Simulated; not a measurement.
# Ca3V2O8, a composed functional +U: a self-consistent calculation at fixed positions

Program: an electronic-structure code (development build), plane waves with its own PAW datasets. The cell is disordered. It was generated, and needn't be a real material.

## Input

Lengths are in Å, energies in eV and positions fractional. Keys for the starting density, mixing and convergence are left out.

```yaml
crystal:
  lattice:
    - [6.552962, 0.436665, -0.828507]
    - [-0.842642, 4.856909, -0.787662]
    - [-0.077135, -0.132055, 5.317174]
  atoms:
    - { symbol: Ca, position: [0.639661, 0.148038, 0.51708] }
    - { symbol: Ca, position: [0.264032, 0.898618, 0.723636] }
    - { symbol: Ca, position: [0.424813, 0.574228, 0.249114] }
    - { symbol: V, position: [0.055217, 0.356, 0.439038] }
    - { symbol: V, position: [0.830024, 0.709646, 0.736219] }
    - { symbol: O, position: [0.996093, 0.278155, 0.863745] }
    - { symbol: O, position: [0.958944, 0.553775, 0.094974] }
    - { symbol: O, position: [0.272581, 0.392084, 0.810746] }
    - { symbol: O, position: [0.237165, 0.120337, 0.158776] }
    - { symbol: O, position: [0.91734, 0.069884, 0.066206] }
    - { symbol: O, position: [0.512987, 0.536995, 0.788147] }
    - { symbol: O, position: [0.738258, 0.796044, 0.137717] }
    - { symbol: O, position: [0.714233, 0.372497, 0.011078] }
  symmetry: { detect: false, time_reversal: true }
kpoints:
  mp_grid: { grid: [3, 4, 4], shift: [0.5, 0.0, 0.0] }
magnetization:
  spin_polarized: true
scf:
  occupations: { method: gaussian, width: 0.1053 }
  lower_state_search: "off"
hamiltonian:
  pseudopotentials: { kind: paw }
  xc:
    exchange: { pbe: { weight: 1.0, kappa: 0.532, mu: 0.1678 } }
    correlation: { pbe: 1.0 }
  hubbard:
    projectors: all-electron-ortho-atomic
    sites: [{ species: V, l: d, u: 6.85, j: 0.88 }]
basis:
  ecutwfc: 420
```

## Result

- Free energy: -15662.6705 eV per cell, -1204.8208 eV per atom (its zero depends on the PAW datasets)
- Energy extrapolated to zero smearing: -15662.6576 eV per cell
- Valence electrons: 104
- k-points at the start of the run: 26
- Spin: collinear
- Total spin moment of the cell: about 1.0 μB

Electrons near each atom are the smooth valence density's integral over a sphere (radii in Å: Ca 1.40, V 1.40, O 0.95). The spheres may overlap, only waves up to 11 Å⁻¹ are summed, and the values aren't ionic charges. The spin moments are the program's own, from other spheres that don't overlap.

| Atom | Electrons | Spin moment, μB |
|---|---|---|
| Ca 1 | 8.56 | 0.00 |
| Ca 2 | 8.54 | 0.00 |
| Ca 3 | 8.56 | -0.01 |
| V 4 | 11.90 | -2.25 |
| V 5 | 11.85 | 2.27 |
| O 6 | 5.46 | 0.05 |
| O 7 | 5.43 | 0.26 |
| O 8 | 5.50 | 0.03 |
| O 9 | 5.48 | 0.06 |
| O 10 | 5.43 | 0.06 |
| O 11 | 5.51 | -0.02 |
| O 12 | 5.44 | 0.03 |
| O 13 | 5.39 | 0.37 |

Long-wave Fourier components of the smooth valence density, as its integral over the cell times exp(-iG·r), in electrons:

| h k l | d, Å | Re | Im |
|---|---|---|---|
| 1 0 0 | 6.513 | 10.9 | 5.10 |
| 0 0 1 | 5.166 | 8.25 | 7.38 |
| 0 1 0 | 4.880 | -14.1 | -6.49 |
| 1 0 -1 | 4.403 | 5.17 | 5.02 |
| 1 -1 0 | 4.133 | 9.10 | 7.12 |
| 0 1 -1 | 3.950 | 4.03 | 4.59 |
| 1 0 1 | 3.766 | 2.89 | 5.03 |
| 1 1 0 | 3.712 | -8.00 | -8.47 |
| 1 1 -1 | 3.426 | 5.88 | -5.30 |
| 1 -1 1 | 3.331 | 22.0 | -4.06 |
| 2 0 0 | 3.256 | -3.92 | 5.18 |
| 0 1 1 | 3.248 | -7.84 | 2.34 |
| 1 -1 -1 | 3.132 | 2.17 | -5.90 |
| 2 0 -1 | 2.977 | -1.47 | 20.0 |

This state isn't known to be the ground state.
